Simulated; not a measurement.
# Te2PrCrO8Be6Sr2, PBE: a self-consistent calculation at fixed positions

Program: an electronic-structure code (development build), plane waves with its own PAW datasets. The cell is a stack of two films. It was generated, and needn't be a real material.

## Input

Lengths are in Å, energies in eV and positions fractional. Keys for the starting density, mixing and convergence are left out.

```yaml
crystal:
  lattice:
    - [4.223398, -0.008826, 0.010519]
    - [-0.979859, 8.255153, 0.056583]
    - [0.020899, 0.059921, 8.432888]
  atoms:
    - { symbol: Te, position: [0.300054, 0.145716, 0.134537] }
    - { symbol: Te, position: [0.951037, 0.447337, 0.279185] }
    - { symbol: Pr, position: [0.612901, 0.777504, 0.214512] }
    - { symbol: Cr, position: [0.874508, 0.32997, 0.02399] }
    - { symbol: O, position: [0.526151, 0.245354, 0.84445] }
    - { symbol: O, position: [0.107122, 0.757722, 0.675375] }
    - { symbol: Be, position: [0.604887, 0.003142, 0.474831] }
    - { symbol: Be, position: [0.531675, 0.508595, 0.482187] }
    - { symbol: O, position: [0.259789, 0.994486, 0.865892] }
    - { symbol: O, position: [0.75548, 0.487041, 0.665615] }
    - { symbol: O, position: [0.266715, 0.002112, 0.511567] }
    - { symbol: O, position: [0.236572, 0.515583, 0.85632] }
    - { symbol: O, position: [0.710192, 0.995866, 0.68698] }
    - { symbol: O, position: [0.219053, 0.500266, 0.49348] }
    - { symbol: Sr, position: [0.049208, 0.2448, 0.687195] }
    - { symbol: Sr, position: [0.551654, 0.750493, 0.860361] }
    - { symbol: Be, position: [0.078449, 0.556021, 0.693679] }
    - { symbol: Be, position: [0.095742, 0.927318, 0.697911] }
    - { symbol: Be, position: [0.582016, 0.055203, 0.865101] }
    - { symbol: Be, position: [0.576222, 0.431212, 0.858106] }
kpoints:
  mp_grid: { grid: [4, 2, 2], shift: [0.0, 0.5, 0.0] }
magnetization:
  spin_polarized: false
scf:
  occupations: { method: fermi_dirac }
  lower_state_search: "off"
hamiltonian:
  pseudopotentials: { kind: paw }
  xc: pbe
basis:
  ecutwfc: 420
```

## Result

- Free energy: -36460.3832 eV per cell, -1823.0192 eV per atom (its zero depends on the PAW datasets)
- Energy extrapolated to zero smearing: -36459.9569 eV per cell
- Valence electrons: 139
- k-points at the start of the run: 8
- Spin: not polarised

Electrons near each atom are the smooth valence density's integral over a sphere (radii in Å: Te 1.40, Pr 1.40, Cr 1.40, O 0.95, Be 1.31, Sr 1.40). The spheres may overlap, only waves up to 11 Å⁻¹ are summed, and the values aren't ionic charges.

| Atom | Electrons |
|---|---|
| Te 1 | 14.02 |
| Te 2 | 14.25 |
| Pr 3 | 10.43 |
| Cr 4 | 13.48 |
| O 5 | 5.83 |
| O 6 | 5.82 |
| Be 7 | 3.08 |
| Be 8 | 4.07 |
| O 9 | 5.87 |
| O 10 | 5.84 |
| O 11 | 5.70 |
| O 12 | 5.79 |
| O 13 | 5.77 |
| O 14 | 5.88 |
| Sr 15 | 8.23 |
| Sr 16 | 8.31 |
| Be 17 | 5.06 |
| Be 18 | 4.63 |
| Be 19 | 4.82 |
| Be 20 | 3.88 |

Long-wave Fourier components of the smooth valence density, as its integral over the cell times exp(-iG·r), in electrons:

| h k l | d, Å | Re | Im |
|---|---|---|---|
| 0 0 1 | 8.432 | 13.9 | 11.2 |
| 0 1 0 | 8.252 | -8.46 | -16.3 |
| 0 1 1 | 5.940 | -1.15 | -6.14 |
| 0 1 -1 | 5.856 | 7.43 | -20.1 |
| 0 0 2 | 4.216 | -17.8 | -9.28 |
| 1 0 0 | 4.193 | 6.09 | -6.72 |
| 0 2 0 | 4.126 | 5.87 | 8.19 |
| 1 -1 0 | 3.933 | -17.0 | 1.12 |
| 0 1 2 | 3.776 | -6.03 | -19.2 |
| 1 0 1 | 3.764 | -5.39 | 0.28 |
| 1 0 -1 | 3.744 | -11.3 | 7.78 |
| 0 1 -2 | 3.733 | 10.1 | 0.05 |
| 0 2 1 | 3.727 | -20.1 | 1.18 |
| 0 2 -1 | 3.686 | -23.5 | -0.73 |

This state isn't known to be the ground state.
